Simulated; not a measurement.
# Yb4CdEr, a composed functional: a self-consistent calculation at fixed positions

Program: an electronic-structure code (development build), plane waves with its own PAW datasets. The cell is a known structure type with other elements put in, at an estimated volume. It was generated, and needn't be a real material.

## Input

Lengths are in Å, energies in eV and positions fractional. Keys for the starting density, mixing and convergence are left out.

```yaml
crystal:
  lattice:
    - [0.0, 4.09837, 4.09837]
    - [4.09837, 0.0, 4.09837]
    - [4.09837, 4.09837, 0.0]
  atoms:
    - { symbol: Yb, position: [0.37413, 0.37413, 0.37413] }
    - { symbol: Yb, position: [0.87761, 0.37413, 0.37413] }
    - { symbol: Yb, position: [0.37413, 0.37413, 0.87761] }
    - { symbol: Yb, position: [0.37413, 0.87761, 0.37413] }
    - { symbol: Cd, position: [0.0, 0.0, 0.0] }
    - { symbol: Er, position: [0.75, 0.75, 0.75] }
kpoints:
  mp_grid: { grid: [4, 4, 4], shift: [0.0, 0.0, 0.0] }
magnetization:
  spin_polarized: false
scf:
  occupations: { method: fermi_dirac }
  lower_state_search: "off"
hamiltonian:
  pseudopotentials: { kind: paw }
  xc: { exchange: { rpbe: 0.38, b88: 0.62 }, correlation: pbesol }
basis:
  ecutwfc: 420
```

## Result

- Free energy: -75736.7969 eV per cell, -12622.7995 eV per atom (its zero depends on the PAW datasets)
- Energy extrapolated to zero smearing: -75736.4404 eV per cell
- Valence electrons: 138
- k-points at the start of the run: 8
- Spin: not polarised

Electrons near each atom are the smooth valence density's integral over a sphere (radii in Å: Yb 1.40, Cd 1.40, Er 1.40). The spheres may overlap, only waves up to 11 Å⁻¹ are summed, and the values aren't ionic charges.

| Atom | Electrons |
|---|---|
| Yb 1 | 22.46 |
| Yb 2 | 22.46 |
| Yb 3 | 22.46 |
| Yb 4 | 22.46 |
| Cd 5 | 18.81 |
| Er 6 | 20.11 |

Long-wave Fourier components of the smooth valence density, as its integral over the cell times exp(-iG·r), in electrons:

| h k l | d, Å | Re | Im |
|---|---|---|---|
| 0 0 1 | 4.732 | -11.2 | -10.9 |
| 0 1 0 | 4.732 | -11.2 | -10.9 |
| 1 0 0 | 4.732 | -11.2 | -10.9 |
| 1 1 1 | 4.732 | -11.2 | 10.9 |
| 0 1 1 | 4.098 | -1.98 | 0.00 |
| 1 0 1 | 4.098 | -1.98 | 0.00 |
| 1 1 0 | 4.098 | -1.98 | 0.00 |
| 0 1 -1 | 2.898 | 27.6 | 0.00 |
| 1 0 -1 | 2.898 | 27.6 | 0.00 |
| 1 1 2 | 2.898 | 27.6 | 0.00 |
| 1 2 1 | 2.898 | 27.6 | 0.00 |
| 1 -1 0 | 2.898 | 27.6 | 0.00 |
| 2 1 1 | 2.898 | 27.6 | 0.00 |
| 0 1 2 | 2.471 | 31.9 | -32.8 |

This state isn't known to be the ground state.
